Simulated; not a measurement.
# AlAg2ScS3Mg3, r2SCAN: a self-consistent calculation at fixed positions

Program: an electronic-structure code (development build), plane waves with its own PAW datasets. The cell is a stack of two films. It was generated, and needn't be a real material.

## Input

Lengths are in Å, energies in eV and positions fractional. Keys for the starting density, mixing and convergence are left out.

```yaml
crystal:
  lattice:
    - [4.031598, 0.099244, 0.0864]
    - [2.101747, 3.839886, 0.023966]
    - [0.263122, -0.067637, 13.286544]
  atoms:
    - { symbol: Al, position: [0.883685, 0.048996, 0.344807] }
    - { symbol: Ag, position: [0.908776, 0.011961, 0.048278] }
    - { symbol: Ag, position: [0.518041, 0.70561, 0.227424] }
    - { symbol: Sc, position: [0.230134, 0.349967, 0.130359] }
    - { symbol: S, position: [0.997445, 0.405294, 0.470735] }
    - { symbol: S, position: [0.355413, 0.654533, 0.623752] }
    - { symbol: S, position: [0.71568, 0.95455, 0.826377] }
    - { symbol: Mg, position: [0.696341, 0.030743, 0.559632] }
    - { symbol: Mg, position: [0.074504, 0.274945, 0.736053] }
    - { symbol: Mg, position: [0.299002, 0.718954, 0.903612] }
kpoints:
  mp_grid: { grid: [5, 5, 2], shift: [0.0, 0.5, 0.5] }
magnetization:
  spin_polarized: false
scf:
  occupations: { method: methfessel_paxton, width: 0.0237 }
  lower_state_search: "off"
hamiltonian:
  pseudopotentials: { kind: paw }
  xc: r2scan
basis:
  ecutwfc: 500
```

## Result

- Free energy: -26389.0086 eV per cell, -2638.9009 eV per atom (its zero depends on the PAW datasets)
- Energy extrapolated to zero smearing: -26389.0086 eV per cell
- Valence electrons: 100
- k-points at the start of the run: 25
- Spin: not polarised

Electrons near each atom are the smooth valence density's integral over a sphere (radii in Å: Al 1.40, Ag 1.40, Sc 1.40, S 1.32, Mg 1.40). The spheres may overlap, only waves up to 11 Å⁻¹ are summed, and the values aren't ionic charges.

| Atom | Electrons |
|---|---|
| Al 1 | 1.75 |
| Ag 2 | 18.28 |
| Ag 3 | 18.19 |
| Sc 4 | 9.57 |
| S 5 | 5.31 |
| S 6 | 5.42 |
| S 7 | 5.46 |
| Mg 8 | 8.96 |
| Mg 9 | 8.76 |
| Mg 10 | 9.12 |

Long-wave Fourier components of the smooth valence density, as its integral over the cell times exp(-iG·r), in electrons:

| h k l | d, Å | Re | Im |
|---|---|---|---|
| 0 0 1 | 13.277 | 17.0 | -7.11 |
| 0 0 2 | 6.639 | -0.85 | -20.7 |
| 0 0 3 | 4.426 | -9.92 | 4.14 |
| 0 1 0 | 3.787 | 10.3 | 7.25 |
| 0 1 -1 | 3.653 | -1.68 | 0.68 |
| 0 1 1 | 3.630 | 16.6 | 10.5 |
| 1 1 0 | 3.627 | 10.4 | -2.03 |
| 1 1 1 | 3.527 | 6.60 | 1.80 |
| 1 0 0 | 3.487 | 1.72 | -0.14 |
| 1 1 -1 | 3.471 | 22.4 | 3.96 |
| 1 0 1 | 3.407 | 10.1 | 4.44 |
| 1 0 -1 | 3.339 | 4.20 | -17.1 |
| 0 0 4 | 3.319 | 9.11 | -5.82 |
| 0 1 -2 | 3.306 | 24.9 | -1.57 |

This state isn't known to be the ground state.
